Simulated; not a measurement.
# Ge8Cr4Li4, r2SCAN: a self-consistent calculation at fixed positions

Program: an electronic-structure code (development build), plane waves with its own PAW datasets. The cell is a known structure type with other elements put in, then strained and with its atoms displaced. It was generated, and needn't be a real material.

## Input

Lengths are in Å, energies in eV and positions fractional. Keys for the starting density, mixing and convergence are left out.

```yaml
crystal:
  lattice:
    - [7.407287, -0.03246, 0.015266]
    - [-0.015974, 3.618313, 0.004269]
    - [0.020818, 0.011831, 9.906801]
  atoms:
    - { symbol: Ge, position: [0.224876, 0.19109, 0.070541] }
    - { symbol: Ge, position: [0.311115, 0.787385, 0.569663] }
    - { symbol: Ge, position: [0.712407, 0.267106, 0.427286] }
    - { symbol: Ge, position: [0.785988, 0.752853, 0.938174] }
    - { symbol: Ge, position: [0.186568, 0.172472, 0.663956] }
    - { symbol: Ge, position: [0.356907, 0.786708, 0.208262] }
    - { symbol: Ge, position: [0.658244, 0.272502, 0.826511] }
    - { symbol: Ge, position: [0.843185, 0.809926, 0.304882] }
    - { symbol: Cr, position: [0.129158, 0.223082, 0.368335] }
    - { symbol: Cr, position: [0.378341, 0.735687, 0.879614] }
    - { symbol: Cr, position: [0.658547, 0.185394, 0.122761] }
    - { symbol: Cr, position: [0.851577, 0.652577, 0.623412] }
    - { symbol: Li, position: [0.478852, 0.256368, 0.60663] }
    - { symbol: Li, position: [0.979192, 0.740398, 0.115587] }
    - { symbol: Li, position: [0.994353, 0.243283, 0.862791] }
    - { symbol: Li, position: [0.519955, 0.71173, 0.401293] }
kpoints:
  mp_grid: { grid: [3, 5, 2], shift: [0.5, 0.5, 0.5] }
magnetization:
  spin_polarized: false
scf:
  occupations: { method: fermi_dirac }
  lower_state_search: "off"
hamiltonian:
  pseudopotentials: { kind: paw }
  xc: r2scan
basis:
  ecutwfc: 500
```

## Result

- Free energy: -48758.8252 eV per cell, -3047.4266 eV per atom (its zero depends on the PAW datasets)
- Energy extrapolated to zero smearing: -48758.4412 eV per cell
- Valence electrons: 180
- k-points at the start of the run: 15
- Spin: not polarised

Electrons near each atom are the smooth valence density's integral over a sphere (radii in Å: Ge 1.40, Cr 1.40, Li 1.40). The spheres may overlap, only waves up to 11 Å⁻¹ are summed, and the values aren't ionic charges.

| Atom | Electrons |
|---|---|
| Ge 1 | 13.09 |
| Ge 2 | 13.72 |
| Ge 3 | 13.27 |
| Ge 4 | 13.30 |
| Ge 5 | 13.60 |
| Ge 6 | 13.06 |
| Ge 7 | 13.20 |
| Ge 8 | 13.26 |
| Cr 9 | 12.85 |
| Cr 10 | 12.81 |
| Cr 11 | 12.97 |
| Cr 12 | 12.81 |
| Li 13 | 3.57 |
| Li 14 | 3.31 |
| Li 15 | 3.06 |
| Li 16 | 3.50 |

Long-wave Fourier components of the smooth valence density, as its integral over the cell times exp(-iG·r), in electrons:

| h k l | d, Å | Re | Im |
|---|---|---|---|
| 0 0 1 | 9.907 | -1.27 | -3.35 |
| 1 0 0 | 7.407 | -5.66 | 3.34 |
| 1 0 1 | 5.944 | -12.1 | 1.19 |
| 1 0 -1 | 5.920 | -15.0 | 8.73 |
| 0 0 2 | 4.953 | 0.55 | 0.12 |
| 1 0 2 | 4.125 | -27.9 | 0.60 |
| 1 0 -2 | 4.110 | 25.6 | 2.16 |
| 2 0 0 | 3.704 | -54.9 | 8.06 |
| 0 1 0 | 3.618 | 13.7 | -0.22 |
| 2 0 1 | 3.474 | -3.23 | -1.51 |
| 2 0 -1 | 3.464 | 2.12 | -0.56 |
| 0 1 1 | 3.401 | 2.12 | -9.48 |
| 0 1 -1 | 3.396 | 6.35 | 13.5 |
| 0 0 3 | 3.302 | 3.62 | 11.8 |

This state isn't known to be the ground state.
